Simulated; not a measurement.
# F2Sr2Se2Cu2, PBE +U: a self-consistent calculation at fixed positions

Program: an electronic-structure code (development build), plane waves with its own PAW datasets. The cell matches entry 1528748 of the Crystallography Open Database, at 1.034 times its volume per atom.

## Input

Lengths are in Å, energies in eV and positions fractional. Keys for the starting density, mixing and convergence are left out.

```yaml
crystal:
  lattice:
    - [4.10805331, 0.0, 0.0]
    - [0.0, 4.10805331, 0.0]
    - [0.0, 0.0, 8.94004612]
  atoms:
    - { symbol: F, position: [0.25, 0.75, 0.5] }
    - { symbol: F, position: [0.75, 0.25, 0.5] }
    - { symbol: Sr, position: [0.25, 0.25, 0.1601] }
    - { symbol: Sr, position: [0.75, 0.75, 0.8399] }
    - { symbol: Se, position: [0.25, 0.25, 0.6708] }
    - { symbol: Se, position: [0.75, 0.75, 0.3292] }
    - { symbol: Cu, position: [0.25, 0.75, 0.0], spin: 1.0 }
    - { symbol: Cu, position: [0.75, 0.25, 0.0], spin: 1.0 }
kpoints:
  mp_grid: { grid: [5, 5, 2], shift: [0.5, 0.5, 0.5] }
magnetization:
  spin_polarized: true
scf:
  occupations: { method: fermi_dirac }
hamiltonian:
  pseudopotentials: { kind: paw }
  xc: pbe
  hubbard:
    projectors: all-electron-ortho-atomic
    sites: [{ species: Cu, l: d, u: 2.96, j: 0.44 }]
basis:
  ecutwfc: 420
```

## Result

- Free energy: -32886.4644 eV per cell, -4110.8081 eV per atom (its zero depends on the PAW datasets)
- Energy extrapolated to zero smearing: -32886.3259 eV per cell
- Valence electrons: 104
- k-points at the start of the run: 6
- Spin: collinear
- Total spin moment of the cell: about 1.6 μB

Electrons near each atom are the smooth valence density's integral over a sphere (radii in Å: F 0.96, Sr 1.40, Se 1.40, Cu 1.40). The spheres may overlap, only waves up to 11 Å⁻¹ are summed, and the values aren't ionic charges. The spin moments are the program's own, from other spheres that don't overlap.

| Atom | Electrons | Spin moment, μB |
|---|---|---|
| F 1 | 6.55 | 0.19 |
| F 2 | 6.55 | 0.19 |
| Sr 3 | 8.39 | 0.02 |
| Sr 4 | 8.39 | 0.02 |
| Se 5 | 14.64 | 0.34 |
| Se 6 | 14.64 | 0.34 |
| Cu 7 | 18.73 | 0.02 |
| Cu 8 | 18.73 | 0.02 |

Long-wave Fourier components of the smooth valence density, as its integral over the cell times exp(-iG·r), in electrons:

| h k l | d, Å | Re | Im |
|---|---|---|---|
| 0 0 1 | 8.940 | 18.1 | 0.00 |
| 0 0 2 | 4.470 | 25.9 | 0.00 |
| 0 1 1 | 3.733 | 11.8 | 0.00 |
| 0 1 -1 | 3.733 | -11.8 | 0.00 |
| 1 0 1 | 3.733 | 11.8 | 0.00 |
| 1 0 -1 | 3.733 | -11.8 | 0.00 |
| 0 1 2 | 3.025 | -26.6 | 0.00 |
| 0 1 -2 | 3.025 | 26.6 | 0.00 |
| 1 0 2 | 3.025 | -26.6 | 0.00 |
| 1 0 -2 | 3.025 | 26.6 | 0.00 |
| 0 0 3 | 2.980 | 30.5 | 0.00 |
| 1 1 0 | 2.905 | 9.54 | 0.00 |
| 1 -1 0 | 2.905 | -9.54 | 0.00 |
| 1 1 1 | 2.763 | 22.8 | 0.00 |

This state isn't known to be the ground state.
